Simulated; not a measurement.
# IO2HC, r2SCAN: a self-consistent calculation at fixed positions

Program: an electronic-structure code (development build), plane waves with its own PAW datasets. The system is an isolated atom, molecule or cluster in a periodic box.

## Input

Lengths are in Å, energies in eV and positions fractional. Keys for the starting density, mixing and convergence are left out.

```yaml
crystal:
  lattice:
    - [15.563068, 0.0, 0.0]
    - [0.0, 15.563068, 0.0]
    - [0.0, 0.0, 15.563068]
  atoms:
    - { symbol: I, position: [0.5, 0.5, 0.5] }
    - { symbol: O, position: [0.599563258, 0.5, 0.569070071] }
    - { symbol: H, position: [0.588978862, 0.5, 0.630545569] }
    - { symbol: C, position: [0.386037389, 0.5, 0.579059341] }
    - { symbol: O, position: [0.325323691, 0.5, 0.621178287] }
kpoints:
  mp_grid: { grid: [1, 1, 1], shift: [0.0, 0.0, 0.0] }
magnetization:
  spin_polarized: false
scf:
  occupations: { method: fermi_dirac, width: 0.0755 }
  lower_state_search: "off"
hamiltonian:
  pseudopotentials: { kind: paw }
  xc: r2scan
basis:
  ecutwfc: 500
```

## Result

- Free energy: -8925.1043 eV per cell, -1785.0209 eV per atom (its zero depends on the PAW datasets)
- Energy extrapolated to zero smearing: -8925.0228 eV per cell
- Valence electrons: 34
- k-points at the start of the run: 1
- Spin: not polarised

Electrons near each atom are the smooth valence density's integral over a sphere (radii in Å: I 1.40, O 0.95, H 0.66, C 1.06). The spheres may overlap, only waves up to 11 Å⁻¹ are summed, and the values aren't ionic charges.

| Atom | Electrons |
|---|---|
| I 1 | 15.27 |
| O 2 | 5.93 |
| H 3 | 1.03 |
| C 4 | 4.79 |
| O 5 | 5.99 |

Long-wave Fourier components of the smooth valence density, as its integral over the cell times exp(-iG·r), in electrons:

| h k l | d, Å | Re | Im |
|---|---|---|---|
| 0 0 1 | 15.563 | -30.4 | 9.17 |
| 0 1 0 | 15.563 | -33.3 | 0.00 |
| 1 0 0 | 15.563 | -27.8 | -3.83 |
| 0 1 1 | 11.005 | 29.8 | -9.02 |
| 0 1 -1 | 11.005 | 29.8 | 9.02 |
| 1 0 1 | 11.005 | 28.5 | -3.32 |
| 1 0 -1 | 11.005 | 22.5 | 8.21 |
| 1 1 0 | 11.005 | 27.2 | 3.76 |
| 1 -1 0 | 11.005 | 27.2 | 3.76 |
| 1 1 1 | 8.985 | -27.9 | 3.27 |
| 1 1 -1 | 8.985 | -22.0 | -8.08 |
| 1 -1 1 | 8.985 | -27.9 | 3.27 |
| 1 -1 -1 | 8.985 | -22.0 | -8.08 |
| 0 0 2 | 7.782 | 21.5 | -14.1 |

This state isn't known to be the ground state.
